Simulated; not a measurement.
# Sn2Ta2O8, PBE: a self-consistent calculation at fixed positions

Program: an electronic-structure code (development build), plane waves with its own PAW datasets. The cell is a known structure type with other elements put in, then strained and with its atoms displaced. It was generated, and needn't be a real material.

## Input

Lengths are in Å, energies in eV and positions fractional. Keys for the starting density, mixing and convergence are left out.

```yaml
crystal:
  lattice:
    - [5.235336, -0.048083, 0.005869]
    - [-0.053942, 5.831638, 0.066096]
    - [-0.091537, 0.056263, 4.975436]
  atoms:
    - { symbol: Sn, position: [0.24524, 0.312963, 0.501936] }
    - { symbol: Sn, position: [0.741854, 0.684743, 0.498623] }
    - { symbol: Ta, position: [0.265911, 0.83463, 0.003022] }
    - { symbol: Ta, position: [0.749256, 0.180008, 0.985022] }
    - { symbol: O, position: [0.904337, 0.373575, 0.262896] }
    - { symbol: O, position: [0.60023, 0.374848, 0.739729] }
    - { symbol: O, position: [0.088171, 0.627578, 0.742718] }
    - { symbol: O, position: [0.400434, 0.625687, 0.261492] }
    - { symbol: O, position: [0.433721, 0.103805, 0.209345] }
    - { symbol: O, position: [0.062119, 0.104465, 0.784203] }
    - { symbol: O, position: [0.570536, 0.897665, 0.769871] }
    - { symbol: O, position: [0.944607, 0.903744, 0.215048] }
kpoints:
  mp_grid: { grid: [4, 3, 4], shift: [0.5, 0.5, 0.0] }
magnetization:
  spin_polarized: false
scf:
  occupations: { method: fermi_dirac }
  lower_state_search: "off"
hamiltonian:
  pseudopotentials: { kind: paw }
  xc: pbe
basis:
  ecutwfc: 420
```

## Result

- Free energy: -36458.0543 eV per cell, -3038.1712 eV per atom (its zero depends on the PAW datasets)
- Energy extrapolated to zero smearing: -36457.9949 eV per cell
- Valence electrons: 102
- k-points at the start of the run: 24
- Spin: not polarised

Electrons near each atom are the smooth valence density's integral over a sphere (radii in Å: Sn 1.40, Ta 1.40, O 0.95). The spheres may overlap, only waves up to 11 Å⁻¹ are summed, and the values aren't ionic charges.

| Atom | Electrons |
|---|---|
| Sn 1 | 12.31 |
| Sn 2 | 12.30 |
| Ta 3 | 11.72 |
| Ta 4 | 11.86 |
| O 5 | 5.71 |
| O 6 | 5.80 |
| O 7 | 5.68 |
| O 8 | 5.76 |
| O 9 | 5.76 |
| O 10 | 5.78 |
| O 11 | 5.77 |
| O 12 | 5.72 |

Long-wave Fourier components of the smooth valence density, as its integral over the cell times exp(-iG·r), in electrons:

| h k l | d, Å | Re | Im |
|---|---|---|---|
| 0 1 0 | 5.830 | 2.80 | -0.75 |
| 1 0 0 | 5.234 | -0.60 | 0.17 |
| 0 0 1 | 4.975 | 0.23 | 0.87 |
| 1 -1 0 | 3.930 | -0.37 | 0.42 |
| 1 1 0 | 3.860 | -0.11 | -2.25 |
| 0 1 1 | 3.827 | 19.9 | -0.38 |
| 0 1 -1 | 3.743 | 18.2 | -0.78 |
| 1 0 -1 | 3.637 | 1.33 | -0.35 |
| 1 0 1 | 3.576 | -1.89 | -0.27 |
| 1 -1 -1 | 3.127 | -26.4 | -0.68 |
| 1 1 1 | 3.053 | 23.5 | -0.30 |
| 1 1 -1 | 3.046 | 26.3 | 0.18 |
| 1 -1 1 | 3.043 | -24.9 | -1.43 |
| 0 2 0 | 2.915 | -13.1 | 0.33 |

This state isn't known to be the ground state.
